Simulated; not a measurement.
# Ru4Ce2, a composed functional: a self-consistent calculation at fixed positions

Program: an electronic-structure code (development build), plane waves with its own PAW datasets. The cell is a known structure type with other elements put in, at an estimated volume. It was generated, and needn't be a real material.

## Input

Lengths are in Å, energies in eV and positions fractional. Keys for the starting density, mixing and convergence are left out.

```yaml
crystal:
  lattice:
    - [0.0, 3.773329, 3.773329]
    - [3.773329, 0.0, 3.773329]
    - [3.773329, 3.773329, 0.0]
  atoms:
    - { symbol: Ru, position: [0.625, 0.625, 0.625] }
    - { symbol: Ru, position: [0.125, 0.625, 0.625] }
    - { symbol: Ru, position: [0.625, 0.625, 0.125] }
    - { symbol: Ru, position: [0.625, 0.125, 0.625] }
    - { symbol: Ce, position: [0.0, 0.0, 0.0] }
    - { symbol: Ce, position: [0.25, 0.25, 0.25] }
kpoints:
  mp_grid: { grid: [4, 4, 4], shift: [0.0, 0.0, 0.0] }
magnetization:
  spin_polarized: false
scf:
  occupations: { method: fermi_dirac }
  lower_state_search: "off"
hamiltonian:
  pseudopotentials: { kind: paw }
  xc:
    exchange: { pbe: { weight: 1.0, kappa: 0.646, mu: 0.2355 } }
    correlation: lda
basis:
  ecutwfc: 420
```

## Result

- Free energy: -37046.8445 eV per cell, -6174.4741 eV per atom (its zero depends on the PAW datasets)
- Energy extrapolated to zero smearing: -37046.6743 eV per cell
- Valence electrons: 88
- k-points at the start of the run: 8
- Spin: not polarised

Electrons near each atom are the smooth valence density's integral over a sphere (radii in Å: Ru 1.40, Ce 1.40). The spheres may overlap, only waves up to 11 Å⁻¹ are summed, and the values aren't ionic charges.

| Atom | Electrons |
|---|---|
| Ru 1 | 15.34 |
| Ru 2 | 15.34 |
| Ru 3 | 15.34 |
| Ru 4 | 15.34 |
| Ce 5 | 9.55 |
| Ce 6 | 9.55 |

Long-wave Fourier components of the smooth valence density, as its integral over the cell times exp(-iG·r), in electrons:

| h k l | d, Å | Re | Im |
|---|---|---|---|
| 0 0 1 | 4.357 | -10.2 | 10.2 |
| 0 1 0 | 4.357 | -10.2 | 10.2 |
| 1 0 0 | 4.357 | -10.2 | 10.2 |
| 1 1 1 | 4.357 | -10.2 | -10.2 |
| 0 1 -1 | 2.668 | 7.19 | 0.00 |
| 1 0 -1 | 2.668 | 7.19 | 0.00 |
| 1 1 2 | 2.668 | 7.19 | 0.00 |
| 1 2 1 | 2.668 | 7.19 | 0.00 |
| 1 -1 0 | 2.668 | 7.19 | 0.00 |
| 2 1 1 | 2.668 | 7.19 | 0.00 |
| 0 1 2 | 2.275 | 12.5 | 12.5 |
| 0 2 1 | 2.275 | 12.5 | 12.5 |
| 1 0 2 | 2.275 | 12.5 | 12.5 |
| 1 1 -1 | 2.275 | 12.5 | -12.5 |

This state isn't known to be the ground state.
